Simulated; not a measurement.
# NaCd4W3, HSE06: a self-consistent calculation at fixed positions

Program: an electronic-structure code (development build), plane waves with its own PAW datasets. The cell is a known structure type with other elements put in, then strained and with its atoms displaced. It was generated, and needn't be a real material.

## Input

Lengths are in Å, energies in eV and positions fractional. Keys for the starting density, mixing and convergence are left out.

```yaml
crystal:
  lattice:
    - [4.344355, 0.133291, -0.028128]
    - [-2.056744, 3.587144, 0.037479]
    - [-2.209899, 1.224532, 11.414192]
  atoms:
    - { symbol: Na, position: [0.504375, 0.496706, 0.503039] }
    - { symbol: Cd, position: [0.1007, 0.947241, 0.267403] }
    - { symbol: Cd, position: [0.937015, 0.094883, 0.73167] }
    - { symbol: Cd, position: [0.315068, 0.691188, 0.901268] }
    - { symbol: Cd, position: [0.703216, 0.300544, 0.094088] }
    - { symbol: W, position: [0.224956, 0.779997, 0.692111] }
    - { symbol: W, position: [0.783035, 0.233825, 0.317676] }
    - { symbol: W, position: [0.002523, 0.004703, 0.001331] }
kpoints:
  mp_grid: { grid: [3, 3, 1], shift: [0, 0, 0] }
magnetization:
  spin_polarized: false
scf:
  occupations: { method: fermi_dirac }
hamiltonian:
  pseudopotentials: { kind: paw }
  xc: hse06
basis:
  ecutwfc: 420
```

## Result

The hybrid ran on the mesh above. Its free energy and density were then corrected to a 5×5×2 mesh, by adding the change that a PBE run showed between the two meshes.

- Free energy: -65656.1468 eV per cell, -8207.0183 eV per atom (its zero depends on the PAW datasets)
- Valence electrons: 131
- k-points at the start of the run: 5
- Spin: not polarised

Electrons near each atom are the smooth valence density's integral over a sphere (radii in Å: Na 1.40, Cd 1.40, W 1.40). The spheres may overlap, only waves up to 11 Å⁻¹ are summed, and the values aren't ionic charges.

| Atom | Electrons |
|---|---|
| Na 1 | 8.32 |
| Cd 2 | 19.24 |
| Cd 3 | 19.32 |
| Cd 4 | 19.24 |
| Cd 5 | 19.16 |
| W 6 | 12.50 |
| W 7 | 12.34 |
| W 8 | 12.23 |

Long-wave Fourier components of the smooth valence density, as its integral over the cell times exp(-iG·r), in electrons:

| h k l | d, Å | Re | Im |
|---|---|---|---|
| 0 0 1 | 11.391 | 21.8 | 0.82 |
| 0 0 2 | 5.695 | -18.8 | 0.65 |
| 1 0 0 | 3.809 | 21.1 | -2.59 |
| 0 0 3 | 3.797 | 21.3 | -1.62 |
| 1 0 -1 | 3.746 | -14.5 | 0.12 |
| 0 1 0 | 3.623 | 20.5 | -4.30 |
| 1 -1 -1 | 3.617 | 17.5 | 1.52 |
| 0 1 1 | 3.578 | -15.0 | -1.42 |
| 1 -1 0 | 3.538 | -6.69 | 1.61 |
| 1 0 1 | 3.492 | 19.8 | 0.39 |
| 1 -1 -2 | 3.363 | 18.0 | 0.13 |
| 1 0 -2 | 3.352 | -45.7 | 6.22 |
| 0 1 -1 | 3.339 | 20.8 | 2.14 |
| 0 1 2 | 3.237 | -45.1 | 0.66 |

This state isn't known to be the ground state.
